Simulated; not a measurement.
# In3Rh3Er3, PBE: a self-consistent calculation at fixed positions

Program: an electronic-structure code (development build), plane waves with its own PAW datasets. The cell is a known structure type with other elements put in, then strained and with its atoms displaced. It was generated, and needn't be a real material.

## Input

Lengths are in Å, energies in eV and positions fractional. Keys for the starting density, mixing and convergence are left out.

```yaml
crystal:
  lattice:
    - [7.639089, 0.015617, -0.032617]
    - [-3.806019, 6.630844, 0.002807]
    - [-0.016114, -0.007702, 3.799231]
  atoms:
    - { symbol: In, position: [0.260912, 0.999897, 0.499935] }
    - { symbol: In, position: [0.728795, 0.718829, 0.493361] }
    - { symbol: In, position: [0.997818, 0.268342, 0.512871] }
    - { symbol: Rh, position: [0.6579, 0.327577, 0.488517] }
    - { symbol: Rh, position: [0.330679, 0.666686, 0.476931] }
    - { symbol: Er, position: [0.593902, 0.001043, 0.00489] }
    - { symbol: Er, position: [0.413143, 0.400133, 0.961613] }
    - { symbol: Er, position: [0.987369, 0.597106, 0.981675] }
    - { symbol: Rh, position: [0.00437, 0.005956, 0.015625] }
kpoints:
  mp_grid: { grid: [3, 3, 5], shift: [0.5, 0.5, 0.0] }
magnetization:
  spin_polarized: false
scf:
  occupations: { method: fermi_dirac }
  lower_state_search: "off"
hamiltonian:
  pseudopotentials: { kind: paw }
  xc: pbe
basis:
  ecutwfc: 420
```

## Result

- Free energy: -72266.0957 eV per cell, -8029.5662 eV per atom (its zero depends on the PAW datasets)
- Energy extrapolated to zero smearing: -72265.2322 eV per cell
- Valence electrons: 156
- k-points at the start of the run: 23
- Spin: not polarised

Electrons near each atom are the smooth valence density's integral over a sphere (radii in Å: In 1.40, Rh 1.40, Er 1.40). The spheres may overlap, only waves up to 11 Å⁻¹ are summed, and the values aren't ionic charges.

| Atom | Electrons |
|---|---|
| In 1 | 11.61 |
| In 2 | 11.60 |
| In 3 | 11.58 |
| Rh 4 | 16.30 |
| Rh 5 | 16.20 |
| Er 6 | 20.02 |
| Er 7 | 20.06 |
| Er 8 | 20.03 |
| Rh 9 | 16.27 |

Long-wave Fourier components of the smooth valence density, as its integral over the cell times exp(-iG·r), in electrons:

| h k l | d, Å | Re | Im |
|---|---|---|---|
| 0 1 0 | 6.639 | -4.13 | -1.39 |
| 1 0 0 | 6.633 | -5.07 | 1.39 |
| 1 -1 0 | 6.610 | -2.93 | -4.21 |
| 1 1 0 | 3.836 | 6.39 | 12.6 |
| 1 -2 0 | 3.823 | 4.35 | 16.5 |
| 2 -1 0 | 3.819 | 6.88 | -13.9 |
| 0 0 1 | 3.799 | 9.49 | 1.73 |
| 0 2 0 | 3.319 | 17.4 | -2.60 |
| 2 0 0 | 3.316 | 21.2 | -0.36 |
| 1 0 -1 | 3.310 | 5.07 | 2.15 |
| 2 -2 0 | 3.305 | 16.3 | -3.74 |
| 0 1 -1 | 3.303 | 4.99 | 4.66 |
| 1 -1 -1 | 3.301 | 5.03 | -3.87 |
| 0 1 1 | 3.292 | 10.6 | -5.02 |

This state isn't known to be the ground state.
